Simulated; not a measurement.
# N4Y4, a composed functional: a self-consistent calculation at fixed positions

Program: an electronic-structure code (development build), plane waves with its own PAW datasets. The cell is strained, with displaced atoms. It was generated, and needn't be a real material.

## Input

Lengths are in Å, energies in eV and positions fractional. Keys for the starting density, mixing and convergence are left out.

```yaml
crystal:
  lattice:
    - [-2.386082, 2.403888, 4.778818]
    - [2.338787, -2.386883, 4.746668]
    - [2.327297, 2.360248, -0.007572]
  atoms:
    - { symbol: "N", position: [0.019935, 0.995051, 0.991925] }
    - { symbol: "N", position: [0.992345, 0.503347, 0.476395] }
    - { symbol: "N", position: [0.490583, 0.999748, 0.507702] }
    - { symbol: "N", position: [0.512395, 0.506938, 0.980065] }
    - { symbol: "Y", position: [0.267812, 0.233611, 0.005247] }
    - { symbol: "Y", position: [0.240865, 0.747536, 0.484485] }
    - { symbol: "Y", position: [0.763932, 0.25078, 0.518413] }
    - { symbol: "Y", position: [0.759216, 0.745283, 0.994356] }
kpoints:
  mp_grid: { grid: [3, 4, 5], shift: [0.0, 0.0, 0.5] }
magnetization:
  spin_polarized: false
scf:
  occupations: { method: fermi_dirac }
  lower_state_search: "off"
hamiltonian:
  pseudopotentials: { kind: paw }
  xc: { exchange: r2scan, correlation: pbe }
total_charge: -1
basis:
  ecutwfc: 500
```

## Result

- Free energy: -16977.2603 eV per cell, -2122.1575 eV per atom (its zero depends on the PAW datasets)
- Energy extrapolated to zero smearing: -16977.2455 eV per cell
- Valence electrons: 65
- k-points at the start of the run: 31
- Spin: not polarised

Electrons near each atom are the smooth valence density's integral over a sphere (radii in Å: N 1.02, Y 1.40). The spheres may overlap, only waves up to 11 Å⁻¹ are summed, and the values aren't ionic charges.

| Atom | Electrons |
|---|---|
| N 1 | 5.06 |
| N 2 | 5.05 |
| N 3 | 5.03 |
| N 4 | 5.01 |
| Y 5 | 9.34 |
| Y 6 | 9.35 |
| Y 7 | 9.30 |
| Y 8 | 9.33 |

Long-wave Fourier components of the smooth valence density, as its integral over the cell times exp(-iG·r), in electrons:

| h k l | d, Å | Re | Im |
|---|---|---|---|
| 1 0 0 | 5.520 | 0.74 | -0.26 |
| 0 1 0 | 5.471 | 0.44 | 0.50 |
| 1 1 0 | 4.763 | -0.09 | -1.24 |
| 1 -1 0 | 3.364 | -0.17 | -2.83 |
| 0 0 1 | 3.314 | 0.08 | 0.42 |
| 2 1 0 | 2.882 | 1.72 | 0.03 |
| 1 2 0 | 2.861 | -1.35 | 0.15 |
| 1 0 1 | 2.853 | -2.34 | -0.97 |
| 0 1 -1 | 2.853 | -0.25 | -0.22 |
| 1 0 -1 | 2.831 | 0.43 | 0.81 |
| 0 1 1 | 2.817 | 1.16 | 0.59 |
| 2 0 0 | 2.760 | -5.90 | 1.29 |
| 0 2 0 | 2.735 | -5.80 | -1.57 |
| 1 1 -1 | 2.726 | -6.02 | -1.12 |

This state isn't known to be the ground state.
